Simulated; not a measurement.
# La2Al2O6, r2SCAN: a self-consistent calculation at fixed positions

Program: an electronic-structure code (development build), plane waves with its own PAW datasets. The cell is strained, with displaced atoms. It was generated, and needn't be a real material.

## Input

Lengths are in Å, energies in eV and positions fractional. Keys for the starting density, mixing and convergence are left out.

```yaml
crystal:
  lattice:
    - [2.760739, 1.530049, 4.513692]
    - [-2.723171, 1.532903, 4.489672]
    - [0.021255, -3.177151, 4.542064]
  atoms:
    - { symbol: La, position: [0.257198, 0.241109, 0.253876] }
    - { symbol: La, position: [0.729842, 0.762353, 0.751144] }
    - { symbol: Al, position: [0.991817, 0.993906, 0.008529] }
    - { symbol: Al, position: [0.503707, 0.506282, 0.480601] }
    - { symbol: O, position: [0.756885, 0.746832, 0.229778] }
    - { symbol: O, position: [0.253677, 0.763145, 0.727175] }
    - { symbol: O, position: [0.726385, 0.261875, 0.762986] }
    - { symbol: O, position: [0.218005, 0.284455, 0.744244] }
    - { symbol: O, position: [0.728995, 0.263322, 0.23865] }
    - { symbol: O, position: [0.251684, 0.762741, 0.223242] }
kpoints:
  mp_grid: { grid: [4, 4, 4], shift: [0.5, 0.5, 0.0] }
magnetization:
  spin_polarized: false
scf:
  occupations: { method: gaussian, width: 0.0325 }
  lower_state_search: "off"
hamiltonian:
  pseudopotentials: { kind: paw }
  xc: r2scan
basis:
  ecutwfc: 500
```

## Result

- Free energy: -17041.6006 eV per cell, -1704.1601 eV per atom (its zero depends on the PAW datasets)
- Energy extrapolated to zero smearing: -17041.6006 eV per cell
- Valence electrons: 64
- k-points at the start of the run: 32
- Spin: not polarised

Electrons near each atom are the smooth valence density's integral over a sphere (radii in Å: La 1.40, Al 1.40, O 0.95). The spheres may overlap, only waves up to 11 Å⁻¹ are summed, and the values aren't ionic charges.

| Atom | Electrons |
|---|---|
| La 1 | 8.08 |
| La 2 | 8.08 |
| Al 3 | 3.59 |
| Al 4 | 3.50 |
| O 5 | 5.83 |
| O 6 | 5.78 |
| O 7 | 5.77 |
| O 8 | 5.77 |
| O 9 | 5.81 |
| O 10 | 5.81 |

Long-wave Fourier components of the smooth valence density, as the integral over the cell of the density times exp(-iG·r), in electrons:

| h k l | d, Å | Re | Im |
|---|---|---|---|
| 1 1 1 | 4.514 | 0.83 | 0.01 |
| 0 0 1 | 4.471 | 1.35 | -0.11 |
| 1 0 0 | 4.470 | -1.52 | 0.02 |
| 0 1 0 | 4.452 | -0.38 | 0.18 |
| 1 0 1 | 3.913 | 0.75 | 1.99 |
| 0 1 1 | 3.883 | 0.77 | -0.40 |
| 1 1 0 | 3.835 | 0.92 | -0.49 |
| 1 1 2 | 2.771 | -1.04 | -1.02 |
| 2 1 1 | 2.753 | -1.30 | -0.58 |
| 1 -1 0 | 2.742 | -1.54 | -0.63 |
| 1 2 1 | 2.735 | -1.24 | 0.04 |
| 0 1 -1 | 2.725 | -1.25 | 0.97 |
| 1 0 -1 | 2.723 | -1.40 | 1.06 |
| 2 1 2 | 2.368 | -0.41 | 0.09 |

This state isn't known to be the ground state.
